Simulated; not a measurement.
# Lu2Br2O2, r2SCAN: a self-consistent calculation at fixed positions

Program: an electronic-structure code (development build), plane waves with its own PAW datasets. The cell is strained, with displaced atoms. It was generated, and needn't be a real material.

## Input

Lengths are in Å, energies in eV and positions fractional. Keys for the starting density, mixing and convergence are left out.

```yaml
crystal:
  lattice:
    - [3.74249, 0.019732, 0.078448]
    - [0.019732, 3.681233, -0.059435]
    - [0.174084, -0.131893, 8.384906]
  atoms:
    - { symbol: Lu, position: [0.782616, 0.705392, 0.375295] }
    - { symbol: Lu, position: [0.239635, 0.245434, 0.612643] }
    - { symbol: Br, position: [0.276326, 0.305456, 0.177439] }
    - { symbol: Br, position: [0.635174, 0.747535, 0.826281] }
    - { symbol: O, position: [0.727707, 0.211731, 0.493758] }
    - { symbol: O, position: [0.281467, 0.702703, 0.485761] }
kpoints:
  mp_grid: { grid: [5, 5, 2], shift: [0.5, 0.0, 0.0] }
magnetization:
  spin_polarized: false
scf:
  occupations: { method: fermi_dirac }
  lower_state_search: "off"
hamiltonian:
  pseudopotentials: { kind: paw }
  xc: r2scan
basis:
  ecutwfc: 500
```

## Result

- Free energy: -36223.0326 eV per cell, -6037.1721 eV per atom (its zero depends on the PAW datasets)
- Energy extrapolated to zero smearing: -36223.0326 eV per cell
- Valence electrons: 76
- k-points at the start of the run: 26
- Spin: not polarised

Electrons near each atom are the smooth valence density's integral over a sphere (radii in Å: Lu 1.40, Br 1.40, O 0.95). The spheres may overlap, only waves up to 11 Å⁻¹ are summed, and the values aren't ionic charges.

| Atom | Electrons |
|---|---|
| Lu 1 | 23.36 |
| Lu 2 | 23.28 |
| Br 3 | 6.18 |
| Br 4 | 6.13 |
| O 5 | 5.93 |
| O 6 | 5.94 |

Long-wave Fourier components of the smooth valence density, as its integral over the cell times exp(-iG·r), in electrons:

| h k l | d, Å | Re | Im |
|---|---|---|---|
| 0 0 1 | 8.376 | -40.4 | -2.13 |
| 0 0 2 | 4.188 | 8.44 | 1.76 |
| 1 0 0 | 3.740 | 0.09 | -1.28 |
| 0 1 0 | 3.680 | -6.46 | -0.57 |
| 1 0 1 | 3.470 | 15.5 | -2.63 |
| 0 1 -1 | 3.410 | -15.5 | -3.43 |
| 1 0 -1 | 3.363 | -21.9 | 4.13 |
| 0 1 1 | 3.330 | 21.2 | 6.71 |
| 1 0 2 | 2.850 | -36.0 | -0.88 |
| 0 1 -2 | 2.809 | 37.1 | 1.95 |
| 0 0 3 | 2.792 | 6.92 | 0.81 |
| 1 0 -2 | 2.733 | 34.9 | -3.05 |
| 0 1 2 | 2.721 | -35.3 | -7.09 |
| 1 1 0 | 2.638 | -27.1 | -1.10 |

This state isn't known to be the ground state.
